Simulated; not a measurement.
# Er2Ge2Ti2, revPBE: a self-consistent calculation at fixed positions

Program: an electronic-structure code (development build), plane waves with its own PAW datasets. The cell is strained, with displaced atoms. It was generated, and needn't be a real material.

## Input

Lengths are in Å, energies in eV and positions fractional. Keys for the starting density, mixing and convergence are left out.

```yaml
crystal:
  lattice:
    - [3.825802, 0.004009, 0.03038]
    - [0.004009, 3.883958, 0.038944]
    - [0.057115, 0.073215, 7.270126]
  atoms:
    - { symbol: Er, position: [0.255262, 0.254543, 0.657959] }
    - { symbol: Er, position: [0.75045, 0.74652, 0.351509] }
    - { symbol: Ge, position: [0.242435, 0.25153, 0.25368] }
    - { symbol: Ge, position: [0.751994, 0.744036, 0.745288] }
    - { symbol: Ti, position: [0.741821, 0.254618, 0.998961] }
    - { symbol: Ti, position: [0.248893, 0.746607, 0.000426] }
kpoints:
  mp_grid: { grid: [5, 5, 3], shift: [0.5, 0.0, 0.5] }
magnetization:
  spin_polarized: false
scf:
  occupations: { method: fermi_dirac, width: 0.0262 }
  lower_state_search: "off"
hamiltonian:
  pseudopotentials: { kind: paw }
  xc: revpbe
basis:
  ecutwfc: 420
```

## Result

- Free energy: -37794.2778 eV per cell, -6299.0463 eV per atom (its zero depends on the PAW datasets)
- Energy extrapolated to zero smearing: -37794.2105 eV per cell
- Valence electrons: 96
- k-points at the start of the run: 38
- Spin: not polarised

Electrons near each atom are the smooth valence density's integral over a sphere (radii in Å: Er 1.40, Ge 1.40, Ti 1.40). The spheres may overlap, only waves up to 11 Å⁻¹ are summed, and the values aren't ionic charges.

| Atom | Electrons |
|---|---|
| Er 1 | 20.20 |
| Er 2 | 20.18 |
| Ge 3 | 13.40 |
| Ge 4 | 13.43 |
| Ti 5 | 11.14 |
| Ti 6 | 11.14 |

Long-wave Fourier components of the smooth valence density, as its integral over the cell times exp(-iG·r), in electrons:

| h k l | d, Å | Re | Im |
|---|---|---|---|
| 0 0 1 | 7.268 | -1.94 | 0.73 |
| 0 1 0 | 3.883 | -1.82 | 0.00 |
| 1 0 0 | 3.825 | -0.21 | 0.01 |
| 0 0 2 | 3.634 | -16.1 | 0.59 |
| 0 1 1 | 3.454 | 5.13 | -1.24 |
| 1 0 1 | 3.407 | 4.77 | -1.70 |
| 0 1 -1 | 3.397 | -4.98 | -0.44 |
| 1 0 -1 | 3.363 | -4.98 | -0.01 |
| 1 1 0 | 2.728 | -32.2 | 0.34 |
| 1 -1 0 | 2.723 | 32.2 | -0.77 |
| 0 1 2 | 2.680 | -23.6 | 1.59 |
| 1 0 2 | 2.656 | -24.7 | 1.93 |
| 0 1 -2 | 2.627 | 23.9 | 1.40 |
| 1 0 -2 | 2.614 | 23.1 | 1.00 |

This state isn't known to be the ground state.
